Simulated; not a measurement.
# Bi4I4Te4, PBE with spin-orbit coupling: a self-consistent calculation at fixed positions

Program: an electronic-structure code (development build), plane waves with its own PAW datasets. The cell is a known structure type with other elements put in, at an estimated volume. It was generated, and needn't be a real material.

## Input

Lengths are in Å, energies in eV and positions fractional. Keys for the starting density, mixing and convergence are left out.

```yaml
crystal:
  lattice:
    - [8.857993, 0.0, 0.0]
    - [0.0, 4.298776, 0.0]
    - [0.0, 0.0, 10.770111]
  atoms:
    - { symbol: Bi, position: [0.87147, 0.25, 0.37255] }
    - { symbol: Bi, position: [0.62853, 0.75, 0.87255] }
    - { symbol: Bi, position: [0.37147, 0.25, 0.12745] }
    - { symbol: Bi, position: [0.12853, 0.75, 0.62745] }
    - { symbol: I, position: [0.01489, 0.75, 0.17185] }
    - { symbol: I, position: [0.48511, 0.25, 0.67185] }
    - { symbol: I, position: [0.51489, 0.75, 0.32815] }
    - { symbol: I, position: [0.98511, 0.25, 0.82815] }
    - { symbol: Te, position: [0.1694, 0.25, 0.4485] }
    - { symbol: Te, position: [0.3306, 0.75, 0.9485] }
    - { symbol: Te, position: [0.6694, 0.25, 0.0515] }
    - { symbol: Te, position: [0.8306, 0.75, 0.5515] }
kpoints:
  mp_grid: { grid: [2, 4, 2], shift: [0.5, 0.0, 0.5] }
magnetization:
  noncollinear: true
  spin_orbit: true
scf:
  occupations: { method: cold, width: 0.0254 }
hamiltonian:
  pseudopotentials: { kind: paw_fr }
  xc: pbe
basis:
  ecutwfc: 420
```

## Result

- Free energy: -107749.9475 eV per cell, -8979.1623 eV per atom (its zero depends on the PAW datasets)
- Energy extrapolated to zero smearing: -107749.9475 eV per cell
- Valence electrons: 192
- k-points at the start of the run: 3
- Spin: spinor wavefunctions, with every site's spin moment under 0.01 μB

Electrons near each atom are the smooth valence density's integral over a sphere (radii in Å: Bi 1.40, I 1.40, Te 1.40). The spheres may overlap, only waves up to 11 Å⁻¹ are summed, and the values aren't ionic charges.

| Atom | Electrons |
|---|---|
| Bi 1 | 12.83 |
| Bi 2 | 12.83 |
| Bi 3 | 12.83 |
| Bi 4 | 12.83 |
| I 5 | 15.06 |
| I 6 | 15.06 |
| I 7 | 15.06 |
| I 8 | 15.06 |
| Te 9 | 14.16 |
| Te 10 | 14.16 |
| Te 11 | 14.16 |
| Te 12 | 14.16 |

Long-wave Fourier components of the smooth valence density, as the integral over the cell of the density times exp(-iG·r), in electrons:

| h k l | d, Å | Re | Im |
|---|---|---|---|
| 1 0 1 | 6.841 | -22.3 | 0.00 |
| 1 0 -1 | 6.841 | -22.3 | 0.00 |
| 0 0 2 | 5.385 | 9.08 | 0.00 |
| 1 0 2 | 4.601 | -9.67 | 0.00 |
| 1 0 -2 | 4.601 | 9.67 | 0.00 |
| 2 0 0 | 4.429 | 23.9 | 0.00 |
| 2 0 1 | 4.096 | 8.51 | 0.00 |
| 2 0 -1 | 4.096 | -8.51 | 0.00 |
| 0 1 1 | 3.993 | 0.28 | 0.00 |
| 0 1 -1 | 3.993 | -0.28 | 0.00 |
| 1 1 1 | 3.640 | 19.2 | 0.00 |
| 1 1 -1 | 3.640 | 19.2 | 0.00 |
| 1 -1 1 | 3.640 | -19.2 | 0.00 |
| 1 -1 -1 | 3.640 | -19.2 | 0.00 |

This state isn't known to be the ground state.
